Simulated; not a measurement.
# O6Ti2Co2, r2SCAN: a self-consistent calculation at fixed positions

Program: an electronic-structure code (development build), plane waves with its own PAW datasets. The cell is a known structure type with other elements put in, at an estimated volume. It was generated, and needn't be a real material.

## Input

Lengths are in Å, energies in eV and positions fractional. Keys for the starting density, mixing and convergence are left out.

```yaml
crystal:
  lattice:
    - [2.30193465, -4.41068601, 0.0]
    - [0.0, 2.80602855, -4.10843999]
    - [3.07465002, 4.41068601, 0.0]
  atoms:
    - { symbol: O, position: [0.53, 0.785, 0.67] }
    - { symbol: O, position: [0.215, 0.075, 0.67] }
    - { symbol: O, position: [0.925, 0.47, 0.67] }
    - { symbol: O, position: [0.47, 0.215, 0.33] }
    - { symbol: O, position: [0.785, 0.925, 0.33] }
    - { symbol: O, position: [0.075, 0.53, 0.33] }
    - { symbol: Ti, position: [0.142, 0.858, 0.426] }
    - { symbol: Ti, position: [0.858, 0.142, 0.574] }
    - { symbol: Co, position: [0.352, 0.648, 0.056] }
    - { symbol: Co, position: [0.648, 0.352, 0.944] }
kpoints:
  mp_grid: { grid: [5, 5, 4], shift: [0.5, 0.5, 0.0] }
magnetization:
  spin_polarized: false
scf:
  occupations: { method: fermi_dirac }
  lower_state_search: "off"
hamiltonian:
  pseudopotentials: { kind: paw }
  xc: r2scan
basis:
  ecutwfc: 500
```

## Result

- Free energy: -18682.4624 eV per cell, -1868.2462 eV per atom (its zero depends on the PAW datasets)
- Energy extrapolated to zero smearing: -18682.3253 eV per cell
- Valence electrons: 94
- k-points at the start of the run: 51
- Spin: not polarised

Electrons near each atom are the smooth valence density's integral over a sphere (radii in Å: O 0.95, Ti 1.40, Co 1.39). The spheres may overlap, only waves up to 11 Å⁻¹ are summed, and the values aren't ionic charges.

| Atom | Electrons |
|---|---|
| O 1 | 5.87 |
| O 2 | 5.87 |
| O 3 | 5.87 |
| O 4 | 5.87 |
| O 5 | 5.87 |
| O 6 | 5.87 |
| Ti 7 | 13.69 |
| Ti 8 | 13.69 |
| Co 9 | 16.20 |
| Co 10 | 16.20 |

Long-wave Fourier components of the smooth valence density, as its integral over the cell times exp(-iG·r), in electrons:

| h k l | d, Å | Re | Im |
|---|---|---|---|
| 0 0 1 | 4.545 | -4.68 | 0.00 |
| 0 1 0 | 4.108 | -4.66 | 0.00 |
| 1 0 0 | 4.108 | -4.66 | 0.00 |
| 1 -1 -1 | 4.108 | -4.66 | 0.00 |
| 0 1 1 | 3.642 | -14.8 | 0.00 |
| 1 0 -1 | 3.642 | -14.8 | 0.00 |
| 1 -1 0 | 3.642 | -14.8 | 0.00 |
| 1 0 1 | 2.673 | -29.8 | 0.00 |
| 1 -1 -2 | 2.673 | -29.8 | 0.00 |
| 0 1 -1 | 2.673 | -29.8 | 0.00 |
| 1 1 0 | 2.488 | 23.5 | 0.00 |
| 1 -2 -1 | 2.488 | 23.5 | 0.00 |
| 2 -1 -1 | 2.488 | 23.5 | 0.00 |
| 0 0 2 | 2.272 | 11.5 | 0.00 |

This state isn't known to be the ground state.
